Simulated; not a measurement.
# Au3In5La3Mn2Ca2, PBE: a self-consistent calculation at fixed positions

Program: an electronic-structure code (development build), plane waves with its own PAW datasets. The cell is a stack of two films. It was generated, and needn't be a real material.

## Input

Lengths are in Å, energies in eV and positions fractional. Keys for the starting density, mixing and convergence are left out.

```yaml
crystal:
  lattice:
    - [7.774994, 0.008831, 0.045806]
    - [0.005103, 4.443453, -0.024513]
    - [0.071908, -0.066592, 12.122481]
  atoms:
    - { symbol: Au, position: [0.851637, 0.268238, 0.485716] }
    - { symbol: In, position: [0.224453, 0.729445, 0.081584] }
    - { symbol: In, position: [0.767758, 0.782749, 0.345174] }
    - { symbol: In, position: [0.097003, 0.772376, 0.514635] }
    - { symbol: Au, position: [0.873034, 0.788248, 0.12694] }
    - { symbol: Au, position: [0.348092, 0.764273, 0.298969] }
    - { symbol: La, position: [0.065553, 0.257189, 0.266531] }
    - { symbol: La, position: [0.577697, 0.325468, 0.162532] }
    - { symbol: La, position: [0.457335, 0.266177, 0.489295] }
    - { symbol: In, position: [0.886424, 0.814869, 0.721925] }
    - { symbol: In, position: [0.411039, 0.30635, 0.905154] }
    - { symbol: Mn, position: [0.663663, 0.327327, 0.69623] }
    - { symbol: Mn, position: [0.636325, 0.848384, 0.890557] }
    - { symbol: Ca, position: [0.289045, 0.835016, 0.700803] }
    - { symbol: Ca, position: [0.978335, 0.30876, 0.885337] }
kpoints:
  mp_grid: { grid: [3, 4, 2], shift: [0.5, 0.0, 0.0] }
magnetization:
  spin_polarized: false
scf:
  occupations: { method: fermi_dirac }
  lower_state_search: "off"
hamiltonian:
  pseudopotentials: { kind: paw }
  xc: pbe
basis:
  ecutwfc: 420
```

## Result

- Free energy: -97618.6746 eV per cell, -6507.9116 eV per atom (its zero depends on the PAW datasets)
- Energy extrapolated to zero smearing: -97618.3060 eV per cell
- Valence electrons: 205
- k-points at the start of the run: 14
- Spin: not polarised

Electrons near each atom are the smooth valence density's integral over a sphere (radii in Å: Au 1.40, In 1.40, La 1.40, Mn 1.40, Ca 1.40). The spheres may overlap, only waves up to 11 Å⁻¹ are summed, and the values aren't ionic charges.

| Atom | Electrons |
|---|---|
| Au 1 | 17.83 |
| In 2 | 11.45 |
| In 3 | 11.52 |
| In 4 | 11.50 |
| Au 5 | 17.85 |
| Au 6 | 17.86 |
| La 7 | 8.22 |
| La 8 | 8.15 |
| La 9 | 8.20 |
| In 10 | 11.54 |
| In 11 | 11.46 |
| Mn 12 | 14.05 |
| Mn 13 | 13.99 |
| Ca 14 | 8.47 |
| Ca 15 | 8.37 |

Long-wave Fourier components of the smooth valence density, as its integral over the cell times exp(-iG·r), in electrons:

| h k l | d, Å | Re | Im |
|---|---|---|---|
| 0 0 1 | 12.121 | -6.70 | -9.45 |
| 1 0 0 | 7.775 | 5.95 | 20.7 |
| 1 0 1 | 6.580 | -24.6 | -12.4 |
| 1 0 -1 | 6.509 | 2.68 | 3.08 |
| 0 0 2 | 6.061 | -8.56 | 4.92 |
| 1 0 2 | 4.808 | 10.5 | -18.6 |
| 1 0 -2 | 4.753 | 9.88 | 15.0 |
| 0 1 0 | 4.443 | 4.38 | 23.5 |
| 0 1 -1 | 4.187 | -21.5 | 12.1 |
| 0 1 1 | 4.157 | 22.3 | 14.1 |
| 0 0 3 | 4.040 | -13.5 | -2.89 |
| 2 0 0 | 3.887 | -13.0 | 25.5 |
| 1 1 0 | 3.862 | 19.8 | 15.1 |
| 1 -1 0 | 3.854 | -9.92 | -10.5 |

This state isn't known to be the ground state.
